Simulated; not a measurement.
# C2Cr3Er, LDA with spin-orbit coupling: a self-consistent calculation at fixed positions

Program: an electronic-structure code (development build), plane waves with its own PAW datasets. The cell is a known structure type with other elements put in, at an estimated volume. It was generated, and needn't be a real material.

## Input

Lengths are in Å, energies in eV and positions fractional. Keys for the starting density, mixing and convergence are left out.

```yaml
crystal:
  lattice:
    - [2.653311, 4.595668, 0.0]
    - [-2.653311, 4.595668, 0.0]
    - [0.0, 0.0, 2.928494]
  atoms:
    - { symbol: C, position: [0.3333, 0.3334, 0.0] }
    - { symbol: C, position: [0.6666, 0.6667, 0.0] }
    - { symbol: Cr, position: [0.5, 0.5, 0.5], spin: 3, spin_axis: [0.0, 0.0, 1.0] }
    - { symbol: Cr, position: [0.5, 0.0, 0.5], spin: -3, spin_axis: [0.0, 0.0, 1.0] }
    - { symbol: Cr, position: [0.0, 0.5, 0.5], spin: 3, spin_axis: [0.0, 0.0, 1.0] }
    - { symbol: Er, position: [0.0, 0.0, 0.0], spin: -3, spin_axis: [0.0, 0.0, 1.0] }
kpoints:
  mp_grid: { grid: [4, 4, 6], shift: [0.0, 0.0, 0.0] }
magnetization:
  noncollinear: true
  spin_orbit: true
scf:
  occupations: { method: fermi_dirac, width: 0.0385 }
hamiltonian:
  pseudopotentials: { kind: paw_fr }
  xc: lda
basis:
  ecutwfc: 420
```

## Result

- Free energy: -22331.4819 eV per cell, -3721.9137 eV per atom (its zero depends on the PAW datasets)
- Energy extrapolated to zero smearing: -22331.4497 eV per cell
- Valence electrons: 72
- k-points at the start of the run: 64
- Spin: spinor wavefunctions
- Total spin moment of the cell: about (0.0, 0.0, -1.5) μB

Electrons near each atom are the smooth valence density's integral over a sphere (radii in Å: C 1.06, Cr 1.40, Er 1.40). The spheres may overlap, only waves up to 11 Å⁻¹ are summed, and the values aren't ionic charges. The spin moments are the program's own, under a smooth weight round each atom that overlaps its neighbours', so an atom can show some of a neighbour's spin and they needn't add up to the total.

| Atom | Electrons | Spin moment (x, y, z), μB |
|---|---|---|
| C 1 | 3.83 | 0.00, 0.00, 0.03 |
| C 2 | 3.83 | 0.00, 0.00, 0.03 |
| Cr 3 | 13.95 | 0.00, 0.00, 0.89 |
| Cr 4 | 13.95 | 0.00, 0.00, -1.03 |
| Cr 5 | 13.95 | 0.00, 0.00, 0.89 |
| Er 6 | 20.18 | 0.00, 0.00, -2.31 |

Long-wave Fourier components of the smooth valence density, as its integral over the cell times exp(-iG·r), in electrons:

| h k l | d, Å | Re | Im |
|---|---|---|---|
| 0 1 0 | 4.596 | 3.19 | 0.00 |
| 1 0 0 | 4.596 | 3.18 | 0.00 |
| 1 1 0 | 4.596 | 3.18 | 0.00 |
| 0 0 1 | 2.929 | -9.04 | 0.00 |
| 1 -1 0 | 2.653 | 8.65 | 0.00 |
| 1 2 0 | 2.653 | 8.65 | 0.00 |
| 2 1 0 | 2.653 | 8.65 | 0.00 |
| 0 1 1 | 2.470 | 18.8 | 0.00 |
| 0 1 -1 | 2.470 | 18.8 | 0.00 |
| 1 0 1 | 2.470 | 18.7 | 0.00 |
| 1 0 -1 | 2.470 | 18.7 | 0.00 |
| 1 1 1 | 2.470 | 18.7 | 0.00 |
| 1 1 -1 | 2.470 | 18.7 | 0.00 |
| 0 2 0 | 2.298 | 32.8 | 0.00 |

A later search on this cell and these settings reached a lower state, so the state above isn't the ground state. An open f shell has many self-consistent states, and a run often ends in a higher one.
